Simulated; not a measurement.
# La4In4Se8O4, r2SCAN: a self-consistent calculation at fixed positions

Program: an electronic-structure code (development build), plane waves with its own PAW datasets. The cell is a slab in vacuum. It was generated, and needn't be a real material.

## Input

Lengths are in Å, energies in eV and positions fractional. Keys for the starting density, mixing and convergence are left out.

```yaml
crystal:
  lattice:
    - [4.195017, 0.0, 0.0]
    - [0.002444, 4.192359, 0.0]
    - [0.0, 0.0, 41.74710808]
  atoms:
    - { symbol: La, position: [0.255229, 0.259394, 0.26507487] }
    - { symbol: La, position: [0.250818, 0.250142, 0.57880651] }
    - { symbol: La, position: [0.751609, 0.741233, 0.20360692] }
    - { symbol: La, position: [0.766415, 0.746389, 0.51731025] }
    - { symbol: In, position: [0.258354, 0.242017, 0.42562175] }
    - { symbol: In, position: [0.25917, 0.239383, 0.73908745] }
    - { symbol: In, position: [0.74771, 0.752806, 0.35806216] }
    - { symbol: In, position: [0.764018, 0.74943, 0.6709042] }
    - { symbol: Se, position: [0.250563, 0.249588, 0.36278294] }
    - { symbol: Se, position: [0.26574, 0.243088, 0.67640821] }
    - { symbol: Se, position: [0.753697, 0.739725, 0.4193757] }
    - { symbol: Se, position: [0.7624, 0.745144, 0.73274446] }
    - { symbol: Se, position: [0.26469, 0.245919, 0.48312726] }
    - { symbol: Se, position: [0.26753, 0.256398, 0.79639308] }
    - { symbol: Se, position: [0.760362, 0.74784, 0.29969536] }
    - { symbol: Se, position: [0.748558, 0.735139, 0.61407897] }
    - { symbol: O, position: [0.755555, 0.249816, 0.23344486] }
    - { symbol: O, position: [0.760678, 0.2505, 0.54793056] }
    - { symbol: O, position: [0.248745, 0.741294, 0.23502761] }
    - { symbol: O, position: [0.257334, 0.753672, 0.54849674] }
kpoints:
  mp_grid: { grid: [4, 4, 1], shift: [0.0, 0.5, 0.0] }
magnetization:
  spin_polarized: false
scf:
  occupations: { method: fermi_dirac }
  lower_state_search: "off"
hamiltonian:
  pseudopotentials: { kind: paw }
  xc: r2scan
efield:
  axis: 3
  dipole_correction: true
basis:
  ecutwfc: 500
```

## Result

- Free energy: -93630.8474 eV per cell, -4681.5424 eV per atom (its zero depends on the PAW datasets)
- Energy extrapolated to zero smearing: -93630.7429 eV per cell
- Valence electrons: 248
- k-points at the start of the run: 8
- Spin: not polarised

Electrons near each atom are the smooth valence density's integral over a sphere (radii in Å: La 1.40, In 1.40, Se 1.40, O 0.95). The spheres may overlap, only waves up to 11 Å⁻¹ are summed, and the values aren't ionic charges.

| Atom | Electrons |
|---|---|
| La 1 | 8.11 |
| La 2 | 8.12 |
| La 3 | 8.13 |
| La 4 | 8.14 |
| In 5 | 11.41 |
| In 6 | 11.42 |
| In 7 | 11.41 |
| In 8 | 11.45 |
| Se 9 | 15.08 |
| Se 10 | 15.08 |
| Se 11 | 15.08 |
| Se 12 | 15.05 |
| Se 13 | 15.15 |
| Se 14 | 14.80 |
| Se 15 | 15.17 |
| Se 16 | 15.19 |
| O 17 | 5.68 |
| O 18 | 5.68 |
| O 19 | 5.68 |
| O 20 | 5.68 |

Long-wave Fourier components of the smooth valence density, as its integral over the cell times exp(-iG·r), in electrons:

| h k l | d, Å | Re | Im |
|---|---|---|---|
| 0 0 1 | 41.747 | -117 | 4.28 |
| 0 0 2 | 20.874 | -47.2 | 4.73 |
| 0 0 3 | 13.916 | 24.9 | -14.5 |
| 0 0 4 | 10.437 | 23.7 | 10.5 |
| 0 0 5 | 8.349 | 9.02 | 2.72 |
| 0 0 6 | 6.958 | -16.2 | -15.0 |
| 0 0 7 | 5.964 | -8.58 | 14.7 |
| 0 0 8 | 5.218 | 0.07 | -0.08 |
| 0 0 9 | 4.639 | 7.56 | -4.71 |
| 1 0 0 | 4.195 | -1.43 | 0.16 |
| 0 1 0 | 4.192 | -2.00 | 0.05 |
| 0 0 10 | 4.175 | 2.83 | -4.69 |
| 1 0 1 | 4.174 | 16.3 | -4.65 |
| 1 0 -1 | 4.174 | -15.6 | -0.96 |

This state isn't known to be the ground state.
